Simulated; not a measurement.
# Cu4CdZn, PBE: a self-consistent calculation at fixed positions

Program: an electronic-structure code (development build), plane waves with its own PAW datasets. The cell is a known structure type with other elements put in, at an estimated volume. It was generated, and needn't be a real material.

## Input

Lengths are in Å, energies in eV and positions fractional. Keys for the starting density, mixing and convergence are left out.

```yaml
crystal:
  lattice:
    - [0.0, 3.466336, 3.466336]
    - [3.466336, 0.0, 3.466336]
    - [3.466336, 3.466336, 0.0]
  atoms:
    - { symbol: Cu, position: [0.37413, 0.37413, 0.37413] }
    - { symbol: Cu, position: [0.87761, 0.37413, 0.37413] }
    - { symbol: Cu, position: [0.37413, 0.37413, 0.87761] }
    - { symbol: Cu, position: [0.37413, 0.87761, 0.37413] }
    - { symbol: Cd, position: [0.0, 0.0, 0.0] }
    - { symbol: Zn, position: [0.75, 0.75, 0.75] }
kpoints:
  mp_grid: { grid: [5, 5, 5], shift: [0.0, 0.0, 0.0] }
magnetization:
  spin_polarized: false
scf:
  occupations: { method: fermi_dirac }
  lower_state_search: "off"
hamiltonian:
  pseudopotentials: { kind: paw }
  xc: pbe
basis:
  ecutwfc: 420
```

## Result

- Free energy: -38073.9515 eV per cell, -6345.6586 eV per atom (its zero depends on the PAW datasets)
- Energy extrapolated to zero smearing: -38073.8917 eV per cell
- Valence electrons: 108
- k-points at the start of the run: 10
- Spin: not polarised

Electrons near each atom are the smooth valence density's integral over a sphere (radii in Å: Cu 1.40, Cd 1.40, Zn 1.40). The spheres may overlap, only waves up to 11 Å⁻¹ are summed, and the values aren't ionic charges.

| Atom | Electrons |
|---|---|
| Cu 1 | 18.86 |
| Cu 2 | 18.86 |
| Cu 3 | 18.86 |
| Cu 4 | 18.86 |
| Cd 5 | 18.63 |
| Zn 6 | 10.96 |

Long-wave Fourier components of the smooth valence density, as its integral over the cell times exp(-iG·r), in electrons:

| h k l | d, Å | Re | Im |
|---|---|---|---|
| 0 0 1 | 4.003 | -6.82 | -13.7 |
| 0 1 0 | 4.003 | -6.82 | -13.7 |
| 1 0 0 | 4.003 | -6.82 | -13.7 |
| 1 1 1 | 4.003 | -6.82 | 13.7 |
| 0 1 1 | 3.466 | 4.94 | 0.00 |
| 1 0 1 | 3.466 | 4.94 | 0.00 |
| 1 1 0 | 3.466 | 4.94 | 0.00 |
| 0 1 -1 | 2.451 | 18.9 | 0.00 |
| 1 0 -1 | 2.451 | 18.9 | 0.00 |
| 1 1 2 | 2.451 | 18.9 | 0.00 |
| 1 2 1 | 2.451 | 18.9 | 0.00 |
| 1 -1 0 | 2.451 | 18.9 | 0.00 |
| 2 1 1 | 2.451 | 18.9 | 0.00 |
| 0 1 2 | 2.090 | 26.4 | -23.1 |

This state isn't known to be the ground state.
